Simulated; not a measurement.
# O8Li2Ta2Sb2, PBE: a self-consistent calculation at fixed positions

Program: an electronic-structure code (development build), plane waves with its own PAW datasets. The cell is a known structure type with other elements put in, at an estimated volume. It was generated, and needn't be a real material.

## Input

Lengths are in Å, energies in eV and positions fractional. Keys for the starting density, mixing and convergence are left out.

```yaml
crystal:
  lattice:
    - [2.999863, 4.484587, 0.0]
    - [2.999863, -4.484587, 0.0]
    - [0.0, 0.0, -6.689864]
  atoms:
    - { symbol: O, position: [0.695, 0.761, 0.75] }
    - { symbol: O, position: [0.305, 0.239, 0.25] }
    - { symbol: O, position: [0.761, 0.695, 0.25] }
    - { symbol: O, position: [0.239, 0.305, 0.75] }
    - { symbol: Li, position: [0.676, 0.324, 0.75] }
    - { symbol: Li, position: [0.324, 0.676, 0.25] }
    - { symbol: Ta, position: [0.0, 0.0, 0.0] }
    - { symbol: Ta, position: [0.0, 0.0, 0.5] }
    - { symbol: Sb, position: [0.3504, 0.6496, 0.75] }
    - { symbol: Sb, position: [0.6496, 0.3504, 0.25] }
    - { symbol: O, position: [0.247, 0.753, 0.957] }
    - { symbol: O, position: [0.753, 0.247, 0.457] }
    - { symbol: O, position: [0.753, 0.247, 0.043] }
    - { symbol: O, position: [0.247, 0.753, 0.543] }
kpoints:
  mp_grid: { grid: [4, 4, 3], shift: [0.5, 0.5, 0.0] }
magnetization:
  spin_polarized: false
scf:
  occupations: { method: fermi_dirac, width: 0.02 }
  lower_state_search: "off"
hamiltonian:
  pseudopotentials: { kind: paw }
  xc: pbe
basis:
  ecutwfc: 420
```

## Result

- Free energy: -37770.0727 eV per cell, -2697.8623 eV per atom (its zero depends on the PAW datasets)
- Energy extrapolated to zero smearing: -37770.0640 eV per cell
- Valence electrons: 110
- k-points at the start of the run: 12
- Spin: not polarised

Electrons near each atom are the smooth valence density's integral over a sphere (radii in Å: O 0.95, Li 1.40, Ta 1.40, Sb 1.40). The spheres may overlap, only waves up to 11 Å⁻¹ are summed, and the values aren't ionic charges.

| Atom | Electrons |
|---|---|
| O 1 | 5.88 |
| O 2 | 5.88 |
| O 3 | 5.88 |
| O 4 | 5.88 |
| Li 5 | 2.84 |
| Li 6 | 2.84 |
| Ta 7 | 10.94 |
| Ta 8 | 10.94 |
| Sb 9 | 16.22 |
| Sb 10 | 16.22 |
| O 11 | 5.95 |
| O 12 | 5.95 |
| O 13 | 5.95 |
| O 14 | 5.95 |

Long-wave Fourier components of the smooth valence density, as its integral over the cell times exp(-iG·r), in electrons:

| h k l | d, Å | Re | Im |
|---|---|---|---|
| 0 1 0 | 4.987 | 1.05 | 0.00 |
| 1 0 0 | 4.987 | 1.05 | 0.00 |
| 1 -1 0 | 4.485 | 7.02 | 0.00 |
| 0 1 1 | 3.998 | -19.4 | 0.00 |
| 0 1 -1 | 3.998 | 19.4 | 0.00 |
| 1 0 1 | 3.998 | 19.4 | 0.00 |
| 1 0 -1 | 3.998 | -19.4 | 0.00 |
| 1 -1 1 | 3.725 | -23.9 | 0.00 |
| 1 -1 -1 | 3.725 | 23.9 | 0.00 |
| 0 0 2 | 3.345 | -10.8 | 0.00 |
| 1 1 0 | 3.000 | 35.2 | 0.00 |
| 0 1 2 | 2.778 | 25.7 | 0.00 |
| 0 1 -2 | 2.778 | 25.7 | 0.00 |
| 1 0 2 | 2.778 | 25.7 | 0.00 |

This state isn't known to be the ground state.
